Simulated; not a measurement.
# O8Cl4H4, PBE: a self-consistent calculation at fixed positions

Program: an electronic-structure code (development build), plane waves with its own PAW datasets. The cell is a known structure type with other elements put in, at an estimated volume. It was generated, and needn't be a real material.

## Input

Lengths are in Å, energies in eV and positions fractional. Keys for the starting density, mixing and convergence are left out.

```yaml
crystal:
  lattice:
    - [6.315288, 0.0, 0.0]
    - [0.0, 7.071944, 0.0]
    - [-2.811762, 0.0, 5.767525]
  atoms:
    - { symbol: O, position: [0.32103, 0.60527, 0.17736] }
    - { symbol: O, position: [0.67897, 0.10527, 0.32264] }
    - { symbol: O, position: [0.67897, 0.39473, 0.82264] }
    - { symbol: O, position: [0.32103, 0.89473, 0.67736] }
    - { symbol: O, position: [0.16834, 0.39344, 0.79627] }
    - { symbol: O, position: [0.83166, 0.89344, 0.70373] }
    - { symbol: O, position: [0.83166, 0.60656, 0.20373] }
    - { symbol: O, position: [0.16834, 0.10656, 0.29627] }
    - { symbol: Cl, position: [0.3554, 0.50322, 0.0002] }
    - { symbol: Cl, position: [0.6446, 0.00322, 0.4998] }
    - { symbol: Cl, position: [0.6446, 0.49678, 0.9998] }
    - { symbol: Cl, position: [0.3554, 0.99678, 0.5002] }
    - { symbol: H, position: [0.003, 0.4, 0.808] }
    - { symbol: H, position: [0.997, 0.9, 0.692] }
    - { symbol: H, position: [0.997, 0.6, 0.192] }
    - { symbol: H, position: [0.003, 0.1, 0.308] }
kpoints:
  mp_grid: { grid: [3, 3, 3], shift: [0.5, 0.5, 0.5] }
magnetization:
  spin_polarized: false
scf:
  occupations: { method: fermi_dirac, width: 0.0254 }
  lower_state_search: "off"
hamiltonian:
  pseudopotentials: { kind: paw }
  xc: pbe
basis:
  ecutwfc: 420
```

## Result

- Free energy: -8884.3023 eV per cell, -555.2689 eV per atom (its zero depends on the PAW datasets)
- Energy extrapolated to zero smearing: -8884.2970 eV per cell
- Valence electrons: 80
- k-points at the start of the run: 10
- Spin: not polarised

Electrons near each atom are the smooth valence density's integral over a sphere (radii in Å: O 0.95, Cl 1.28, H 0.66). The spheres may overlap, only waves up to 11 Å⁻¹ are summed, and the values aren't ionic charges.

| Atom | Electrons |
|---|---|
| O 1 | 5.91 |
| O 2 | 5.91 |
| O 3 | 5.91 |
| O 4 | 5.91 |
| O 5 | 5.94 |
| O 6 | 5.94 |
| O 7 | 5.94 |
| O 8 | 5.94 |
| Cl 9 | 8.69 |
| Cl 10 | 8.69 |
| Cl 11 | 8.69 |
| Cl 12 | 8.69 |
| H 13 | 0.77 |
| H 14 | 0.77 |
| H 15 | 0.77 |
| H 16 | 0.77 |

Long-wave Fourier components of the smooth valence density, as its integral over the cell times exp(-iG·r), in electrons:

| h k l | d, Å | Re | Im |
|---|---|---|---|
| 1 0 0 | 5.677 | -9.54 | 0.00 |
| 0 1 1 | 4.470 | -31.9 | 0.00 |
| 0 1 -1 | 4.470 | -31.9 | 0.00 |
| 1 1 0 | 4.427 | 0.62 | 0.00 |
| 1 -1 0 | 4.427 | -0.62 | 0.00 |
| 1 1 -1 | 4.291 | 12.2 | 0.00 |
| 1 -1 -1 | 4.291 | 12.2 | 0.00 |
| 0 2 0 | 3.536 | 25.5 | 0.00 |
| 1 0 -2 | 3.199 | -8.89 | 0.00 |
| 1 1 1 | 3.045 | 8.48 | 0.00 |
| 1 -1 1 | 3.045 | 8.48 | 0.00 |
| 0 2 1 | 3.014 | -33.1 | 0.00 |
| 0 2 -1 | 3.014 | 33.1 | 0.00 |
| 1 2 0 | 3.001 | -7.48 | 0.00 |

This state isn't known to be the ground state.
